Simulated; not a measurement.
# CdTe, PBE: a self-consistent calculation at fixed positions

Program: an electronic-structure code (development build), plane waves with its own PAW datasets. The cell matches entry 1010539 of the Crystallography Open Database, at 1.017 times its volume per atom.

## Input

Lengths are in Å, energies in eV and positions fractional. Keys for the starting density, mixing and convergence are left out.

```yaml
crystal:
  lattice:
    - [0.0, 3.223431, 3.223431]
    - [3.223431, 0.0, 3.223431]
    - [3.223431, 3.223431, 0.0]
  atoms:
    - { symbol: Cd, position: [0.0, 0.0, 0.0] }
    - { symbol: Te, position: [0.25, 0.25, 0.25] }
kpoints:
  mp_grid: { grid: [5, 5, 5], shift: [0.0, 0.0, 0.0] }
magnetization:
  spin_polarized: false
scf:
  occupations: { method: fermi_dirac }
  lower_state_search: "off"
hamiltonian:
  pseudopotentials: { kind: paw }
  xc: pbe
basis:
  ecutwfc: 420
```

## Result

- Free energy: -15235.2677 eV per cell, -7617.6338 eV per atom (its zero depends on the PAW datasets)
- Energy extrapolated to zero smearing: -15235.2674 eV per cell
- Valence electrons: 36
- k-points at the start of the run: 10
- Spin: not polarised

Electrons near each atom are the smooth valence density's integral over a sphere (radii in Å: Cd 1.40, Te 1.40). The spheres may overlap, only waves up to 11 Å⁻¹ are summed, and the values aren't ionic charges.

| Atom | Electrons |
|---|---|
| Cd 1 | 18.76 |
| Te 2 | 14.20 |

Long-wave Fourier components of the smooth valence density, as its integral over the cell times exp(-iG·r), in electrons:

| h k l | d, Å | Re | Im |
|---|---|---|---|
| 0 0 1 | 3.722 | 15.2 | -11.1 |
| 0 1 0 | 3.722 | 15.2 | -11.1 |
| 1 0 0 | 3.722 | 15.2 | -11.1 |
| 1 1 1 | 3.722 | 15.2 | 11.1 |
| 0 1 1 | 3.223 | 4.08 | 0.00 |
| 1 0 1 | 3.223 | 4.08 | 0.00 |
| 1 1 0 | 3.223 | 4.08 | 0.00 |
| 1 -1 0 | 2.279 | 17.8 | 0.00 |
| 0 1 -1 | 2.279 | 17.8 | 0.00 |
| 1 0 -1 | 2.279 | 17.8 | 0.00 |
| 1 2 1 | 2.279 | 17.8 | 0.00 |
| 2 1 1 | 2.279 | 17.8 | 0.00 |
| 1 1 2 | 2.279 | 17.8 | 0.00 |
| 0 2 1 | 1.944 | 8.89 | 5.71 |

This state isn't known to be the ground state.
